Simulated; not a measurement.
# Ga2Se4Cd, r2SCAN: a self-consistent calculation at fixed positions

Program: an electronic-structure code (development build), plane waves with its own PAW datasets. The cell is strained, with displaced atoms. It was generated, and needn't be a real material.

## Input

Lengths are in Å, energies in eV and positions fractional. Keys for the starting density, mixing and convergence are left out.

```yaml
crystal:
  lattice:
    - [0.024364, 5.340502, 0.002531]
    - [5.309614, 0.024364, 0.024672]
    - [2.643123, 2.679984, -5.127744]
  atoms:
    - { symbol: Ga, position: [0.71144, 0.192432, 0.501121] }
    - { symbol: Se, position: [0.398147, 0.462775, 0.700659] }
    - { symbol: Se, position: [0.582172, 0.09351, 0.290462] }
    - { symbol: Se, position: [0.935853, 0.871841, 0.718429] }
    - { symbol: Se, position: [0.158601, 0.591491, 0.295412] }
    - { symbol: Ga, position: [0.448873, 0.474162, 0.018579] }
    - { symbol: Cd, position: [0.980876, 0.992648, 0.021447] }
kpoints:
  mp_grid: { grid: [4, 4, 4], shift: [0.5, 0.5, 0.5] }
magnetization:
  spin_polarized: false
scf:
  occupations: { method: gaussian, width: 0.2288 }
  lower_state_search: "off"
hamiltonian:
  pseudopotentials: { kind: paw }
  xc: r2scan
basis:
  ecutwfc: 500
```

## Result

- Free energy: -37762.4249 eV per cell, -5394.6321 eV per atom (its zero depends on the PAW datasets)
- Energy extrapolated to zero smearing: -37762.4249 eV per cell
- Valence electrons: 110
- k-points at the start of the run: 32
- Spin: not polarised

Electrons near each atom are the smooth valence density's integral over a sphere (radii in Å: Ga 1.40, Se 1.40, Cd 1.40). The spheres may overlap, only waves up to 11 Å⁻¹ are summed, and the values aren't ionic charges.

| Atom | Electrons |
|---|---|
| Ga 1 | 12.64 |
| Se 2 | 15.29 |
| Se 3 | 15.70 |
| Se 4 | 15.20 |
| Se 5 | 15.34 |
| Ga 6 | 12.64 |
| Cd 7 | 19.05 |

Long-wave Fourier components of the smooth valence density, as the integral over the cell of the density times exp(-iG·r), in electrons:

| h k l | d, Å | Re | Im |
|---|---|---|---|
| 0 0 1 | 5.141 | 2.59 | -3.40 |
| 1 0 0 | 4.741 | 0.89 | 1.70 |
| 1 0 1 | 4.737 | 8.30 | -3.89 |
| 0 1 0 | 4.736 | 5.87 | -4.67 |
| 0 1 1 | 4.700 | -2.24 | 3.76 |
| 1 1 1 | 3.783 | 16.7 | 4.24 |
| 1 -1 0 | 3.748 | 14.2 | 8.17 |
| 1 1 0 | 3.057 | 35.1 | 51.5 |
| 1 -1 1 | 3.037 | 35.9 | 36.9 |
| 1 1 2 | 3.036 | 22.9 | -36.5 |
| 1 -1 -1 | 3.020 | 27.8 | -37.1 |
| 0 1 -1 | 2.892 | 8.43 | 9.91 |
| 1 0 -1 | 2.886 | 9.78 | -11.6 |
| 1 0 2 | 2.883 | 3.45 | 9.78 |

This state isn't known to be the ground state.
